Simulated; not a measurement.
# RbH, a composed functional: a self-consistent calculation at fixed positions

Program: an electronic-structure code (development build), plane waves with its own PAW datasets. The cell is a known structure type with other elements put in, then strained and with its atoms displaced. It was generated, and needn't be a real material.

## Input

Lengths are in Å, energies in eV and positions fractional. Keys for the starting density, mixing and convergence are left out.

```yaml
crystal:
  lattice:
    - [0.082366, 3.19251, 3.227824]
    - [3.303229, 0.123416, 3.186774]
    - [3.34138, 3.189612, 0.085264]
  atoms:
    - { symbol: Rb, position: [0.033331, 0.923861, 0.976219] }
    - { symbol: H, position: [0.49403, 0.521556, 0.472032] }
kpoints:
  mp_grid: { grid: [5, 5, 5], shift: [0.0, 0.5, 0.0] }
magnetization:
  spin_polarized: false
scf:
  occupations: { method: fermi_dirac }
  lower_state_search: "off"
hamiltonian:
  pseudopotentials: { kind: paw }
  xc: { exchange: { rpbe: 0.88, slater: 0.12 }, correlation: lyp }
basis:
  ecutwfc: 420
```

## Result

- Free energy: -3272.3822 eV per cell, -1636.1911 eV per atom (its zero depends on the PAW datasets)
- Energy extrapolated to zero smearing: -3272.3822 eV per cell
- Valence electrons: 10
- k-points at the start of the run: 63
- Spin: not polarised

Electrons near each atom are the smooth valence density's integral over a sphere (radii in Å: Rb 1.40, H 0.66). The spheres may overlap, only waves up to 11 Å⁻¹ are summed, and the values aren't ionic charges.

| Atom | Electrons |
|---|---|
| Rb 1 | 7.43 |
| H 2 | 0.60 |

Long-wave Fourier components of the smooth valence density, as its integral over the cell times exp(-iG·r), in electrons:

| h k l | d, Å | Re | Im |
|---|---|---|---|
| 1 1 1 | 3.796 | 3.85 | 2.09 |
| 1 0 0 | 3.670 | 4.07 | -1.12 |
| 0 0 1 | 3.660 | 4.13 | 0.60 |
| 0 1 0 | 3.603 | 3.55 | 2.48 |
| 0 1 1 | 3.279 | 4.72 | 2.77 |
| 1 1 0 | 3.163 | 5.22 | 1.10 |
| 1 0 1 | 3.126 | 5.28 | -0.08 |
| 1 1 2 | 2.306 | 2.80 | 1.58 |
| 1 2 1 | 2.291 | 2.20 | 2.02 |
| 2 1 1 | 2.269 | 3.06 | 0.59 |
| 1 0 -1 | 2.262 | 2.93 | -0.97 |
| 1 -1 0 | 2.222 | 2.41 | -1.46 |
| 0 1 -1 | 2.180 | 2.70 | 0.60 |
| 1 2 2 | 1.998 | 0.51 | 1.55 |

This state isn't known to be the ground state.
